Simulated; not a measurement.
# Ti6P4Al2, PBE: a self-consistent calculation at fixed positions

Program: an electronic-structure code (development build), plane waves with its own PAW datasets. The cell is a known structure type with other elements put in, at an estimated volume. It was generated, and needn't be a real material.

## Input

Lengths are in Å, energies in eV and positions fractional. Keys for the starting density, mixing and convergence are left out.

```yaml
crystal:
  lattice:
    - [1.698406, 2.941725, 0.0]
    - [-1.698406, 2.941725, 0.0]
    - [0.0, 0.0, 20.710379]
  atoms:
    - { symbol: Ti, position: [0.0, 0.0, 0.0] }
    - { symbol: Ti, position: [0.0, 0.0, 0.5] }
    - { symbol: P, position: [0.3333, 0.3334, 0.5701] }
    - { symbol: P, position: [0.6666, 0.6667, 0.0701] }
    - { symbol: P, position: [0.3333, 0.3334, 0.9299] }
    - { symbol: P, position: [0.6667, 0.6667, 0.4299] }
    - { symbol: Ti, position: [0.3333, 0.3334, 0.129] }
    - { symbol: Ti, position: [0.6666, 0.6667, 0.629] }
    - { symbol: Ti, position: [0.3333, 0.3334, 0.371] }
    - { symbol: Ti, position: [0.6667, 0.6667, 0.871] }
    - { symbol: Al, position: [0.0, 0.0, 0.25] }
    - { symbol: Al, position: [0.0, 0.0, 0.75] }
kpoints:
  mp_grid: { grid: [6, 6, 1], shift: [0.0, 0.0, 0.0] }
magnetization:
  spin_polarized: false
scf:
  occupations: { method: fermi_dirac }
  lower_state_search: "off"
hamiltonian:
  pseudopotentials: { kind: paw }
  xc: pbe
basis:
  ecutwfc: 420
```

## Result

- Free energy: -19104.4624 eV per cell, -1592.0385 eV per atom (its zero depends on the PAW datasets)
- Energy extrapolated to zero smearing: -19104.3260 eV per cell
- Valence electrons: 98
- k-points at the start of the run: 13
- Spin: not polarised

Electrons near each atom are the smooth valence density's integral over a sphere (radii in Å: Ti 1.40, P 1.39, Al 1.40). The spheres may overlap, only waves up to 11 Å⁻¹ are summed, and the values aren't ionic charges.

| Atom | Electrons |
|---|---|
| Ti 1 | 11.31 |
| Ti 2 | 11.31 |
| P 3 | 5.22 |
| P 4 | 5.22 |
| P 5 | 5.22 |
| P 6 | 5.22 |
| Ti 7 | 11.12 |
| Ti 8 | 11.12 |
| Ti 9 | 11.12 |
| Ti 10 | 11.12 |
| Al 11 | 1.71 |
| Al 12 | 1.71 |

Long-wave Fourier components of the smooth valence density, as its integral over the cell times exp(-iG·r), in electrons:

| h k l | d, Å | Re | Im |
|---|---|---|---|
| 0 0 2 | 10.355 | 27.0 | 0.00 |
| 0 0 4 | 5.178 | -18.9 | 0.00 |
| 0 0 6 | 3.452 | 11.0 | 0.00 |
| 0 1 0 | 2.942 | -2.57 | 0.01 |
| 1 1 0 | 2.942 | -2.56 | 0.00 |
| 1 0 0 | 2.942 | -2.56 | 0.00 |
| 0 1 1 | 2.913 | -15.2 | 0.00 |
| 0 1 -1 | 2.913 | 15.2 | 0.00 |
| 1 1 1 | 2.913 | 15.2 | 0.00 |
| 1 1 -1 | 2.913 | -15.2 | 0.00 |
| 1 0 1 | 2.913 | -15.2 | 0.00 |
| 1 0 -1 | 2.913 | 15.2 | 0.00 |
| 0 1 2 | 2.830 | 11.9 | 0.00 |
| 0 1 -2 | 2.830 | 11.9 | 0.00 |

This state isn't known to be the ground state.
